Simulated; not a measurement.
# Sr3As3La3, PBE: a self-consistent calculation at fixed positions

Program: an electronic-structure code (development build), plane waves with its own PAW datasets. The cell is disordered. It was generated, and needn't be a real material.

## Input

Lengths are in Å, energies in eV and positions fractional. Keys for the starting density, mixing and convergence are left out.

```yaml
crystal:
  lattice:
    - [6.681799, 0.66831, 0.64834]
    - [0.331837, 8.314678, 1.575457]
    - [-0.880194, -0.052547, 5.008067]
  atoms:
    - { symbol: Sr, position: [0.731085, 0.737603, 0.377828] }
    - { symbol: Sr, position: [0.216637, 0.760617, 0.496983] }
    - { symbol: Sr, position: [0.660836, 0.087687, 0.603549] }
    - { symbol: As, position: [0.43767, 0.056839, 0.121153] }
    - { symbol: As, position: [0.425235, 0.480357, 0.330923] }
    - { symbol: As, position: [0.386318, 0.801157, 0.99129] }
    - { symbol: La, position: [0.990567, 0.092161, 0.120684] }
    - { symbol: La, position: [0.242424, 0.385968, 0.837407] }
    - { symbol: La, position: [0.729119, 0.473894, 0.944502] }
kpoints:
  mp_grid: { grid: [3, 3, 4], shift: [0.5, 0.5, 0.0] }
magnetization:
  spin_polarized: false
scf:
  occupations: { method: fermi_dirac }
  lower_state_search: "off"
hamiltonian:
  pseudopotentials: { kind: paw }
  xc: pbe
basis:
  ecutwfc: 420
```

## Result

- Free energy: -43952.4362 eV per cell, -4883.6040 eV per atom (its zero depends on the PAW datasets)
- Energy extrapolated to zero smearing: -43952.2699 eV per cell
- Valence electrons: 108
- k-points at the start of the run: 19
- Spin: not polarised

Electrons near each atom are the smooth valence density's integral over a sphere (radii in Å: Sr 1.40, As 1.40, La 1.40). The spheres may overlap, only waves up to 11 Å⁻¹ are summed, and the values aren't ionic charges.

| Atom | Electrons |
|---|---|
| Sr 1 | 8.19 |
| Sr 2 | 8.27 |
| Sr 3 | 8.14 |
| As 4 | 14.22 |
| As 5 | 14.13 |
| As 6 | 14.19 |
| La 7 | 8.34 |
| La 8 | 8.31 |
| La 9 | 8.31 |

Long-wave Fourier components of the smooth valence density, as its integral over the cell times exp(-iG·r), in electrons:

| h k l | d, Å | Re | Im |
|---|---|---|---|
| 0 1 0 | 8.230 | 2.51 | 6.75 |
| 1 0 0 | 6.628 | -30.9 | -13.0 |
| 1 1 0 | 5.652 | 6.65 | -3.85 |
| 0 0 1 | 4.986 | 13.8 | -16.4 |
| 1 -1 0 | 4.781 | -4.41 | 6.28 |
| 0 1 1 | 4.654 | 12.6 | -9.40 |
| 1 0 -1 | 4.205 | -3.00 | -19.1 |
| 0 2 0 | 4.115 | 10.5 | -0.79 |
| 0 1 -1 | 3.959 | 6.03 | -1.40 |
| 1 -1 -1 | 3.814 | -7.53 | 8.66 |
| 1 1 1 | 3.803 | -9.14 | -26.0 |
| 1 2 0 | 3.797 | 1.46 | 1.79 |
| 1 0 1 | 3.796 | -9.34 | 2.67 |
| 1 1 -1 | 3.678 | -5.56 | -21.0 |

This state isn't known to be the ground state.
